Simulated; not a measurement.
# CdMgC2O6, PBE: a self-consistent calculation at fixed positions

Program: an electronic-structure code (development build), plane waves with its own PAW datasets. The cell matches entry 9000106 of the Crystallography Open Database, at 1.023 times its volume per atom.

## Input

Lengths are in Å, energies in eV and positions fractional. Keys for the starting density, mixing and convergence are left out.

```yaml
crystal:
  lattice:
    - [2.406854, 4.16879, 0.0]
    - [-2.406854, 4.16879, 0.0]
    - [0.0, -2.779194, 5.253734]
  atoms:
    - { symbol: Cd, position: [0.0, 0.0, 0.0] }
    - { symbol: Mg, position: [0.5, 0.5, 0.5] }
    - { symbol: C, position: [0.2435, 0.2435, 0.7305] }
    - { symbol: C, position: [0.7565, 0.7565, 0.2695] }
    - { symbol: O, position: [0.7618, 0.7662, 0.8367] }
    - { symbol: O, position: [0.3087, 0.7618, 0.8367] }
    - { symbol: O, position: [0.7662, 0.3087, 0.8367] }
    - { symbol: O, position: [0.2382, 0.2338, 0.1633] }
    - { symbol: O, position: [0.6913, 0.2382, 0.1633] }
    - { symbol: O, position: [0.2338, 0.6913, 0.1633] }
kpoints:
  mp_grid: { grid: [5, 5, 4], shift: [0.5, 0.5, 0.5] }
magnetization:
  spin_polarized: false
scf:
  occupations: { method: fermi_dirac, width: 0.0156 }
  lower_state_search: "off"
hamiltonian:
  pseudopotentials: { kind: paw }
  xc: pbe
basis:
  ecutwfc: 420
```

## Result

- Free energy: -14048.0409 eV per cell, -1404.8041 eV per atom (its zero depends on the PAW datasets)
- Energy extrapolated to zero smearing: -14048.0383 eV per cell
- Valence electrons: 74
- k-points at the start of the run: 50
- Spin: not polarised

Electrons near each atom are the smooth valence density's integral over a sphere (radii in Å: Cd 1.40, Mg 1.40, C 1.06, O 0.95). The spheres may overlap, only waves up to 11 Å⁻¹ are summed, and the values aren't ionic charges.

| Atom | Electrons |
|---|---|
| Cd 1 | 22.55 |
| Mg 2 | 9.13 |
| C 3 | 2.79 |
| C 4 | 2.79 |
| O 5 | 5.65 |
| O 6 | 5.65 |
| O 7 | 5.65 |
| O 8 | 5.65 |
| O 9 | 5.65 |
| O 10 | 5.65 |

Long-wave Fourier components of the smooth valence density, as its integral over the cell times exp(-iG·r), in electrons:

| h k l | d, Å | Re | Im |
|---|---|---|---|
| 0 0 1 | 5.254 | 24.7 | 0.00 |
| 0 1 0 | 4.030 | 5.93 | 0.00 |
| 1 0 0 | 4.030 | 5.93 | 0.00 |
| 1 1 -1 | 4.030 | 5.93 | 0.00 |
| 0 1 -1 | 3.685 | 25.4 | 0.00 |
| 1 0 -1 | 3.685 | 25.4 | 0.00 |
| 1 1 0 | 3.685 | 25.4 | 0.00 |
| 0 1 1 | 2.864 | 14.8 | 0.00 |
| 1 0 1 | 2.864 | 14.8 | 0.00 |
| 1 1 -2 | 2.864 | 14.8 | 0.00 |
| 0 0 2 | 2.627 | 4.08 | 0.00 |
| 0 1 -2 | 2.514 | 13.5 | 0.00 |
| 1 0 -2 | 2.514 | 13.5 | 0.00 |
| 1 1 1 | 2.514 | 13.5 | 0.00 |

This state isn't known to be the ground state.
